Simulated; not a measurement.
# Ta2Al2O8, a composed functional: a self-consistent calculation at fixed positions

Program: an electronic-structure code (development build), plane waves with its own PAW datasets. The cell matches entry 2002498 of the Crystallography Open Database, at 1.031 times its volume per atom.

## Input

Lengths are in Å, energies in eV and positions fractional. Keys for the starting density, mixing and convergence are left out.

```yaml
crystal:
  lattice:
    - [0.0, 3.814309, 0.0]
    - [6.129057, -1.907155, 0.0]
    - [1.984936, 0.0, -6.204657]
  atoms:
    - { symbol: Ta, position: [0.1055, 0.211, 0.7673] }
    - { symbol: Ta, position: [0.8945, 0.789, 0.2327] }
    - { symbol: Al, position: [0.1996, 0.3992, 0.1824] }
    - { symbol: Al, position: [0.8004, 0.6008, 0.8176] }
    - { symbol: O, position: [0.141, 0.282, 0.474] }
    - { symbol: O, position: [0.859, 0.718, 0.526] }
    - { symbol: O, position: [0.262, 0.524, 0.86] }
    - { symbol: O, position: [0.738, 0.476, 0.14] }
    - { symbol: O, position: [0.058, 0.116, 0.134] }
    - { symbol: O, position: [0.942, 0.884, 0.866] }
    - { symbol: O, position: [0.64, 0.28, 0.8] }
    - { symbol: O, position: [0.36, 0.72, 0.2] }
kpoints:
  mp_grid: { grid: [5, 3, 3], shift: [0.0, 0.0, 0.0] }
magnetization:
  spin_polarized: false
scf:
  occupations: { method: tetrahedron }
  lower_state_search: "off"
hamiltonian:
  pseudopotentials: { kind: paw }
  xc: { exchange: { b88: 0.2, rpbe: 0.8 }, correlation: lda }
basis:
  ecutwfc: 420
```

## Result

- Free energy: -25808.1529 eV per cell, -2150.6794 eV per atom (its zero depends on the PAW datasets)
- Valence electrons: 80
- k-points at the start of the run: 23
- Spin: not polarised

Electrons near each atom are the smooth valence density's integral over a sphere (radii in Å: Ta 1.40, Al 1.40, O 0.95). The spheres may overlap, only waves up to 11 Å⁻¹ are summed, and the values aren't ionic charges.

| Atom | Electrons |
|---|---|
| Ta 1 | 11.91 |
| Ta 2 | 11.91 |
| Al 3 | 3.55 |
| Al 4 | 3.55 |
| O 5 | 5.87 |
| O 6 | 5.87 |
| O 7 | 5.88 |
| O 8 | 5.88 |
| O 9 | 5.88 |
| O 10 | 5.88 |
| O 11 | 5.90 |
| O 12 | 5.90 |

Long-wave Fourier components of the smooth valence density, as its integral over the cell times exp(-iG·r), in electrons:

| h k l | d, Å | Re | Im |
|---|---|---|---|
| 0 0 1 | 6.205 | 10.9 | 0.00 |
| 0 1 0 | 5.838 | -5.02 | 0.00 |
| 0 1 1 | 5.097 | 18.2 | 0.00 |
| 0 1 -1 | 3.723 | -15.9 | 0.00 |
| 1 0 0 | 3.626 | 21.2 | 0.00 |
| 1 -1 0 | 3.626 | 21.2 | 0.00 |
| 1 0 1 | 3.268 | 3.16 | 0.00 |
| 1 -1 -1 | 3.268 | 3.16 | 0.00 |
| 0 1 2 | 3.169 | 1.06 | 0.00 |
| 0 0 2 | 3.102 | -15.0 | 0.00 |
| 0 2 1 | 3.019 | 10.3 | 0.00 |
| 1 0 -1 | 3.009 | -5.01 | 0.00 |
| 1 -1 1 | 3.009 | -5.01 | 0.00 |
| 0 2 0 | 2.919 | -17.8 | 0.00 |

This state isn't known to be the ground state.
